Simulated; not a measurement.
# Si2Se6, PBE: a self-consistent calculation at fixed positions

Program: an electronic-structure code (development build), plane waves with its own PAW datasets. The cell is a known structure type with other elements put in, at an estimated volume. It was generated, and needn't be a real material.

## Input

Lengths are in Å, energies in eV and positions fractional. Keys for the starting density, mixing and convergence are left out.

```yaml
crystal:
  lattice:
    - [3.087372, 5.347483, 0.0]
    - [-3.087372, 5.347483, 0.0]
    - [0.0, 0.0, 6.408528]
  atoms:
    - { symbol: Si, position: [0.6667, 0.6666, 0.25] }
    - { symbol: Si, position: [0.3334, 0.3333, 0.75] }
    - { symbol: Se, position: [0.35498, 0.96175, 0.25] }
    - { symbol: Se, position: [0.03825, 0.31673, 0.75] }
    - { symbol: Se, position: [0.68327, 0.35498, 0.25] }
    - { symbol: Se, position: [0.64502, 0.03825, 0.75] }
    - { symbol: Se, position: [0.96175, 0.68327, 0.25] }
    - { symbol: Se, position: [0.31673, 0.64502, 0.75] }
kpoints:
  mp_grid: { grid: [4, 4, 3], shift: [0.0, 0.0, 0.0] }
magnetization:
  spin_polarized: false
scf:
  occupations: { method: cold, width: 0.2773 }
  lower_state_search: "off"
hamiltonian:
  pseudopotentials: { kind: paw }
  xc: pbe
basis:
  ecutwfc: 420
```

## Result

- Free energy: -34076.1706 eV per cell, -4259.5213 eV per atom (its zero depends on the PAW datasets)
- Energy extrapolated to zero smearing: -34076.1644 eV per cell
- Valence electrons: 104
- k-points at the start of the run: 20
- Spin: not polarised

Electrons near each atom are the smooth valence density's integral over a sphere (radii in Å: Si 1.40, Se 1.40). The spheres may overlap, only waves up to 11 Å⁻¹ are summed, and the values aren't ionic charges.

| Atom | Electrons |
|---|---|
| Si 1 | 5.87 |
| Si 2 | 5.87 |
| Se 3 | 15.27 |
| Se 4 | 15.27 |
| Se 5 | 15.27 |
| Se 6 | 15.27 |
| Se 7 | 15.27 |
| Se 8 | 15.27 |

Long-wave Fourier components of the smooth valence density, as its integral over the cell times exp(-iG·r), in electrons:

| h k l | d, Å | Re | Im |
|---|---|---|---|
| 0 1 0 | 5.348 | -4.02 | 0.00 |
| 1 0 0 | 5.348 | -4.02 | 0.00 |
| 1 1 0 | 5.348 | -4.01 | 0.00 |
| 0 1 1 | 4.106 | 12.8 | 0.00 |
| 0 1 -1 | 4.106 | -12.8 | 0.00 |
| 1 0 1 | 4.106 | 12.8 | 0.00 |
| 1 0 -1 | 4.106 | -12.8 | 0.00 |
| 1 1 1 | 4.106 | -12.8 | 0.00 |
| 1 1 -1 | 4.106 | 12.8 | 0.00 |
| 0 0 2 | 3.204 | -70.4 | 0.00 |
| 1 -1 0 | 3.087 | -29.5 | 0.00 |
| 1 2 0 | 3.087 | -29.5 | 0.00 |
| 2 1 0 | 3.087 | -29.5 | 0.00 |
| 1 -1 1 | 2.781 | -51.4 | 0.00 |

This state isn't known to be the ground state.
